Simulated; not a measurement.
# K2NdCs2Se6, r2SCAN: a self-consistent calculation at fixed positions

Program: an electronic-structure code (development build), plane waves with its own PAW datasets. The cell is a crystal's, with a point defect. It was generated, and needn't be a real material.

## Input

Lengths are in Å, energies in eV and positions fractional. Keys for the starting density, mixing and convergence are left out.

```yaml
crystal:
  lattice:
    - [4.39352, -0.028574, -0.025547]
    - [2.248935, -7.918218, -0.110623]
    - [0.06622, -0.138901, -11.136645]
  atoms:
    - { symbol: K, position: [0.418144, 0.055204, 0.715858] }
    - { symbol: K, position: [0.485047, 0.921981, 0.239795] }
    - { symbol: Nd, position: [0.037762, 0.002106, 0.018465] }
    - { symbol: Cs, position: [0.744551, 0.476398, 0.72229] }
    - { symbol: Cs, position: [0.197689, 0.514608, 0.218558] }
    - { symbol: Se, position: [0.379452, 0.247407, 0.957333] }
    - { symbol: Se, position: [0.582629, 0.748362, 0.458241] }
    - { symbol: Se, position: [0.6001, 0.756296, 0.05392] }
    - { symbol: Se, position: [0.353948, 0.259058, 0.53071] }
    - { symbol: Se, position: [0.982787, 0.899038, 0.750928] }
    - { symbol: Se, position: [0.907836, 0.107511, 0.250863] }
kpoints:
  mp_grid: { grid: [4, 3, 2], shift: [0.5, 0.5, 0.0] }
magnetization:
  spin_polarized: false
scf:
  occupations: { method: fermi_dirac }
  lower_state_search: standard
hamiltonian:
  pseudopotentials: { kind: paw }
  xc: r2scan
basis:
  ecutwfc: 500
```

## Result

- Free energy: -54672.1880 eV per cell, -4970.1989 eV per atom (its zero depends on the PAW datasets)
- Energy extrapolated to zero smearing: -54671.8552 eV per cell
- Valence electrons: 146
- k-points at the start of the run: 12
- Spin: not polarised

Electrons near each atom are the smooth valence density's integral over a sphere (radii in Å: K 1.40, Nd 1.40, Cs 1.40, Se 1.40). The spheres may overlap, only waves up to 11 Å⁻¹ are summed, and the values aren't ionic charges.

| Atom | Electrons |
|---|---|
| K 1 | 8.19 |
| K 2 | 8.24 |
| Nd 3 | 11.48 |
| Cs 4 | 6.68 |
| Cs 5 | 6.68 |
| Se 6 | 14.96 |
| Se 7 | 14.70 |
| Se 8 | 15.13 |
| Se 9 | 14.75 |
| Se 10 | 14.97 |
| Se 11 | 15.04 |

Long-wave Fourier components of the smooth valence density, as its integral over the cell times exp(-iG·r), in electrons:

| h k l | d, Å | Re | Im |
|---|---|---|---|
| 0 0 1 | 11.133 | 11.2 | -3.75 |
| 0 1 0 | 7.902 | 35.9 | -0.03 |
| 0 1 1 | 6.520 | 17.0 | 0.00 |
| 0 1 -1 | 6.370 | 6.60 | 1.82 |
| 0 0 2 | 5.567 | 5.32 | -10.5 |
| 0 1 2 | 4.605 | -11.1 | -3.86 |
| 0 1 -2 | 4.499 | -16.9 | -0.80 |
| 1 1 0 | 4.247 | -14.0 | -3.19 |
| 1 0 0 | 4.218 | -17.1 | -2.24 |
| 1 1 1 | 3.991 | -5.60 | -1.65 |
| 0 2 0 | 3.951 | -18.3 | 2.89 |
| 1 0 1 | 3.951 | 16.1 | 1.98 |
| 1 1 -1 | 3.945 | 21.9 | 4.63 |
| 1 0 -1 | 3.939 | 1.49 | -3.30 |

This state isn't known to be the ground state.
